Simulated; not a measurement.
# Ni16Se4B4, r2SCAN: a self-consistent calculation at fixed positions

Program: an electronic-structure code (development build), plane waves with its own PAW datasets. The cell is disordered. It was generated, and needn't be a real material.

## Input

Lengths are in Å, energies in eV and positions fractional. Keys for the starting density, mixing and convergence are left out.

```yaml
crystal:
  lattice:
    - [5.674503, -0.998384, -0.372086]
    - [0.622798, 7.627751, 1.318094]
    - [-0.756657, -0.51261, 7.424279]
  atoms:
    - { symbol: Ni, position: [0.440654, 0.29147, 0.924149] }
    - { symbol: Ni, position: [0.222829, 0.894672, 0.442568] }
    - { symbol: Ni, position: [0.284964, 0.487468, 0.391505] }
    - { symbol: Ni, position: [0.220969, 0.012433, 0.108559] }
    - { symbol: Ni, position: [0.910294, 0.808164, 0.639702] }
    - { symbol: Ni, position: [0.942363, 0.426015, 0.557475] }
    - { symbol: Ni, position: [0.463055, 0.235559, 0.296095] }
    - { symbol: Ni, position: [0.237709, 0.613887, 0.751524] }
    - { symbol: Ni, position: [0.681636, 0.599004, 0.318264] }
    - { symbol: Ni, position: [0.835103, 0.978511, 0.88979] }
    - { symbol: Ni, position: [0.053192, 0.705718, 0.19747] }
    - { symbol: Ni, position: [0.707561, 0.091931, 0.561755] }
    - { symbol: Se, position: [0.776657, 0.557798, 0.964223] }
    - { symbol: Se, position: [0.489913, 0.749016, 0.02611] }
    - { symbol: Ni, position: [0.41407, 0.948447, 0.754532] }
    - { symbol: Ni, position: [0.114686, 0.161297, 0.713946] }
    - { symbol: Ni, position: [0.605025, 0.556195, 0.642028] }
    - { symbol: Ni, position: [0.590396, 0.90989, 0.299991] }
    - { symbol: Se, position: [0.765748, 0.162226, 0.121894] }
    - { symbol: Se, position: [0.063207, 0.199038, 0.382041] }
    - { symbol: B, position: [0.120419, 0.800955, 0.918753] }
    - { symbol: B, position: [0.462452, 0.275486, 0.628861] }
    - { symbol: B, position: [0.789335, 0.321377, 0.820958] }
    - { symbol: B, position: [0.390249, 0.478631, 0.118434] }
kpoints:
  mp_grid: { grid: [3, 3, 3], shift: [0.5, 0.0, 0.5] }
magnetization:
  spin_polarized: false
scf:
  occupations: { method: fermi_dirac, width: 0.0266 }
  lower_state_search: "off"
hamiltonian:
  pseudopotentials: { kind: paw }
  xc: r2scan
basis:
  ecutwfc: 500
```

## Result

- Free energy: -116048.6017 eV per cell, -4835.3584 eV per atom (its zero depends on the PAW datasets)
- Energy extrapolated to zero smearing: -116048.5692 eV per cell
- Valence electrons: 364
- k-points at the start of the run: 14
- Spin: not polarised

Electrons near each atom are the smooth valence density's integral over a sphere (radii in Å: Ni 1.38, Se 1.40, B 1.15). The spheres may overlap, only waves up to 11 Å⁻¹ are summed, and the values aren't ionic charges.

| Atom | Electrons |
|---|---|
| Ni 1 | 17.69 |
| Ni 2 | 17.43 |
| Ni 3 | 17.68 |
| Ni 4 | 17.51 |
| Ni 5 | 17.48 |
| Ni 6 | 17.58 |
| Ni 7 | 17.68 |
| Ni 8 | 17.47 |
| Ni 9 | 17.62 |
| Ni 10 | 17.65 |
| Ni 11 | 17.58 |
| Ni 12 | 17.66 |
| Se 13 | 15.17 |
| Se 14 | 15.35 |
| Ni 15 | 17.59 |
| Ni 16 | 17.66 |
| Ni 17 | 17.68 |
| Ni 18 | 17.56 |
| Se 19 | 15.17 |
| Se 20 | 15.20 |
| B 21 | 2.67 |
| B 22 | 2.49 |
| B 23 | 2.44 |
| B 24 | 2.54 |

Long-wave Fourier components of the smooth valence density, as its integral over the cell times exp(-iG·r), in electrons:

| h k l | d, Å | Re | Im |
|---|---|---|---|
| 0 1 0 | 7.701 | 20.1 | 9.80 |
| 0 0 1 | 7.371 | -23.8 | 0.99 |
| 1 0 0 | 5.684 | -13.6 | -0.77 |
| 0 1 1 | 5.548 | 12.5 | 8.28 |
| 0 1 -1 | 5.127 | 16.8 | 8.57 |
| 1 0 -1 | 4.850 | -14.3 | -9.03 |
| 1 -1 0 | 4.782 | 8.93 | -11.5 |
| 1 1 0 | 4.390 | 2.55 | -3.19 |
| 1 -1 -1 | 4.364 | 19.0 | -23.9 |
| 1 0 1 | 4.218 | -23.6 | 20.1 |
| 1 1 -1 | 3.886 | 6.56 | -2.37 |
| 0 2 0 | 3.851 | 20.2 | -29.0 |
| 1 -1 1 | 3.733 | -6.54 | -9.66 |
| 0 0 2 | 3.685 | -20.7 | 1.41 |

This state isn't known to be the ground state.
